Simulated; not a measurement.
# O4Rh2, r2SCAN with spin-orbit coupling: a self-consistent calculation at fixed positions

Program: an electronic-structure code (development build), plane waves with its own PAW datasets. The cell is strained, with displaced atoms. It was generated, and needn't be a real material.

## Input

Lengths are in Å, energies in eV and positions fractional. Keys for the starting density, mixing and convergence are left out.

```yaml
crystal:
  lattice:
    - [4.454935, -0.090455, -0.033662]
    - [-0.090455, 4.475707, -0.04838]
    - [-0.023171, -0.033302, 2.95024]
  atoms:
    - { symbol: O, position: [0.302361, 0.308746, 0.013903] }
    - { symbol: O, position: [0.182287, 0.813368, 0.489743] }
    - { symbol: O, position: [0.688977, 0.67718, 0.970491] }
    - { symbol: O, position: [0.806369, 0.18995, 0.486835] }
    - { symbol: Rh, position: [0.007111, 0.00912, 0.022785], spin: 1, spin_axis: [-0.00785, -0.01129, 0.99991] }
    - { symbol: Rh, position: [0.52099, 0.491531, 0.507526], spin: 1, spin_axis: [-0.00785, -0.01129, 0.99991] }
kpoints:
  mp_grid: { grid: [4, 4, 6], shift: [0.0, 0.0, 0.5] }
magnetization:
  noncollinear: true
  spin_orbit: true
scf:
  occupations: { method: fermi_dirac }
hamiltonian:
  pseudopotentials: { kind: paw_fr }
  xc: r2scan
basis:
  ecutwfc: 500
```

## Result

- Free energy: -15084.9605 eV per cell, -2514.1601 eV per atom (its zero depends on the PAW datasets)
- Energy extrapolated to zero smearing: -15084.9089 eV per cell
- Valence electrons: 58
- k-points at the start of the run: 96
- Spin: spinor wavefunctions, with every site's spin moment under 0.01 μB

Electrons near each atom are the smooth valence density's integral over a sphere (radii in Å: O 0.95, Rh 1.40). The spheres may overlap, only waves up to 11 Å⁻¹ are summed, and the values aren't ionic charges.

| Atom | Electrons |
|---|---|
| O 1 | 5.86 |
| O 2 | 5.79 |
| O 3 | 5.91 |
| O 4 | 5.85 |
| Rh 5 | 17.55 |
| Rh 6 | 17.59 |

Long-wave Fourier components of the smooth valence density, as its integral over the cell times exp(-iG·r), in electrons:

| h k l | d, Å | Re | Im |
|---|---|---|---|
| 0 1 0 | 4.472 | -0.23 | -1.69 |
| 1 0 0 | 4.452 | 0.45 | 1.17 |
| 1 -1 0 | 3.221 | 24.5 | -2.37 |
| 1 1 0 | 3.093 | 23.9 | -2.16 |
| 0 0 1 | 2.949 | -0.21 | -1.21 |
| 0 1 -1 | 2.488 | 12.6 | 1.87 |
| 1 0 -1 | 2.477 | 12.9 | 0.25 |
| 1 0 1 | 2.441 | 10.6 | -3.71 |
| 0 1 1 | 2.437 | 10.3 | -2.20 |
| 0 2 0 | 2.236 | 5.97 | -0.38 |
| 2 0 0 | 2.226 | 5.19 | -3.36 |
| 1 -1 1 | 2.180 | 11.6 | 1.59 |
| 1 -1 -1 | 2.170 | 11.2 | 1.65 |
| 1 1 -1 | 2.163 | -12.0 | 0.74 |

This state isn't known to be the ground state.
